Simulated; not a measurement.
# Sr2RuO3, a composed functional: a self-consistent calculation at fixed positions

Program: an electronic-structure code (development build), plane waves with its own PAW datasets. The cell is a known structure type with other elements put in, then strained and with its atoms displaced. It was generated, and needn't be a real material.

## Input

Lengths are in Å, energies in eV and positions fractional. Keys for the starting density, mixing and convergence are left out.

```yaml
crystal:
  lattice:
    - [-0.075522, -0.03301, 3.670392]
    - [0.036329, -3.92258, 0.035108]
    - [6.523069, 1.918426, -1.984011]
  atoms:
    - { symbol: Sr, position: [0.323802, 0.333534, 0.700021] }
    - { symbol: Sr, position: [0.679629, 0.649972, 0.295697] }
    - { symbol: Ru, position: [0.993076, 0.01075, 0.001826] }
    - { symbol: O, position: [0.991762, 0.512555, 0.99213] }
    - { symbol: O, position: [0.163032, 0.166409, 0.315365] }
    - { symbol: O, position: [0.849392, 0.849493, 0.701594] }
kpoints:
  mp_grid: { grid: [4, 3, 2], shift: [0, 0, 0] }
magnetization:
  spin_polarized: false
scf:
  occupations: { method: fermi_dirac }
hamiltonian:
  pseudopotentials: { kind: paw }
  xc: { exchange: pbe, correlation: pbe, exx: { coeff: 0.315 } }
basis:
  ecutwfc: 420
```

## Result

The hybrid ran on the mesh above. Its free energy and density were then corrected to a 5×5×3 mesh, by adding the change that a PBE run showed between the two meshes.

- Free energy: -14680.5714 eV per cell, -2446.7619 eV per atom (its zero depends on the PAW datasets)
- Valence electrons: 54
- k-points at the start of the run: 14
- Spin: not polarised

Electrons near each atom are the smooth valence density's integral over a sphere (radii in Å: Sr 1.40, Ru 1.40, O 0.95). The spheres may overlap, only waves up to 11 Å⁻¹ are summed, and the values aren't ionic charges.

| Atom | Electrons |
|---|---|
| Sr 1 | 8.07 |
| Sr 2 | 8.05 |
| Ru 3 | 15.54 |
| O 4 | 5.79 |
| O 5 | 5.70 |
| O 6 | 5.72 |

Long-wave Fourier components of the smooth valence density, as its integral over the cell times exp(-iG·r), in electrons:

| h k l | d, Å | Re | Im |
|---|---|---|---|
| 0 0 1 | 6.498 | 11.1 | 0.27 |
| 0 1 0 | 3.774 | 5.59 | -1.02 |
| 0 1 -1 | 3.735 | 5.04 | -0.25 |
| 1 0 -1 | 3.568 | 13.4 | 0.91 |
| 1 0 0 | 3.493 | 16.1 | 0.55 |
| 0 0 2 | 3.249 | -0.56 | 0.76 |
| 0 1 1 | 2.935 | 4.88 | 0.85 |
| 0 1 -2 | 2.880 | 4.56 | 0.08 |
| 1 0 -2 | 2.858 | 12.4 | -0.46 |
| 1 0 1 | 2.744 | 12.8 | 1.50 |
| 1 1 -1 | 2.704 | 20.8 | 0.13 |
| 1 -1 0 | 2.654 | 20.4 | 0.00 |
| 1 1 -2 | 2.512 | 1.07 | 0.43 |
| 1 -1 -1 | 2.495 | -0.33 | 0.54 |

This state isn't known to be the ground state.
